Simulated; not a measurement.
# Ru2ZnGeTe4, a composed functional: a self-consistent calculation at fixed positions

Program: an electronic-structure code (development build), plane waves with its own PAW datasets. The cell is a known structure type with other elements put in, then strained and with its atoms displaced. It was generated, and needn't be a real material.

## Input

Lengths are in Å, energies in eV and positions fractional. Keys for the starting density, mixing and convergence are left out.

```yaml
crystal:
  lattice:
    - [-3.760889, 3.784169, 3.313139]
    - [3.68691, -3.744167, 3.178141]
    - [3.840283, 3.823561, -3.265761]
  atoms:
    - { symbol: Ru, position: [0.495, 0.998462, 0.499972] }
    - { symbol: Ru, position: [0.002569, 0.507818, 0.505771] }
    - { symbol: Zn, position: [0.498063, 0.50436, 0.001117] }
    - { symbol: Ge, position: [0.006779, 0.012596, 0.995378] }
    - { symbol: Te, position: [0.952876, 0.947648, 0.349164] }
    - { symbol: Te, position: [0.053258, 0.410852, 0.001823] }
    - { symbol: Te, position: [0.597253, 0.598616, 0.649188] }
    - { symbol: Te, position: [0.410129, 0.055373, 0.020855] }
kpoints:
  mp_grid: { grid: [2, 2, 2], shift: [0, 0, 0] }
magnetization:
  spin_polarized: false
scf:
  occupations: { method: fermi_dirac }
hamiltonian:
  pseudopotentials: { kind: paw }
  xc:
    exchange: hjs_pbesol
    correlation: pbesol
    exx: { coeff: 0.17, omega: 0.297 }
basis:
  ecutwfc: 420
```

## Result

The hybrid ran on the mesh above. Its free energy and density were then corrected to a 4×4×4 mesh, by adding the change that a PBEsol run showed between the two meshes.

- Free energy: -46876.9791 eV per cell, -5859.6224 eV per atom (its zero depends on the PAW datasets)
- Valence electrons: 122
- k-points at the start of the run: 8
- Spin: not polarised

Electrons near each atom are the smooth valence density's integral over a sphere (radii in Å: Ru 1.40, Zn 1.40, Ge 1.40, Te 1.40). The spheres may overlap, only waves up to 11 Å⁻¹ are summed, and the values aren't ionic charges.

| Atom | Electrons |
|---|---|
| Ru 1 | 14.66 |
| Ru 2 | 14.65 |
| Zn 3 | 11.42 |
| Ge 4 | 13.64 |
| Te 5 | 14.15 |
| Te 6 | 14.22 |
| Te 7 | 14.15 |
| Te 8 | 14.19 |

Long-wave Fourier components of the smooth valence density, as its integral over the cell times exp(-iG·r), in electrons:

| h k l | d, Å | Re | Im |
|---|---|---|---|
| 0 0 1 | 5.407 | 6.34 | -1.20 |
| 1 -1 0 | 5.293 | 5.61 | -0.35 |
| 1 0 -1 | 4.972 | 5.79 | -1.31 |
| 1 0 0 | 4.968 | 4.60 | -1.24 |
| 0 1 -1 | 4.906 | 4.94 | 0.38 |
| 0 1 0 | 4.859 | 4.39 | 0.52 |
| 1 -1 1 | 3.803 | 15.1 | 2.24 |
| 1 -1 -1 | 3.762 | 17.8 | 0.77 |
| 1 1 -1 | 3.245 | 1.21 | -1.15 |
| 1 0 -2 | 3.031 | 0.68 | -29.3 |
| 1 0 1 | 3.029 | -1.23 | -24.9 |
| 0 1 -2 | 3.027 | -0.19 | -25.8 |
| 2 -1 0 | 3.014 | 0.32 | 25.9 |
| 2 -1 -1 | 3.005 | -0.73 | 26.4 |

This state isn't known to be the ground state.
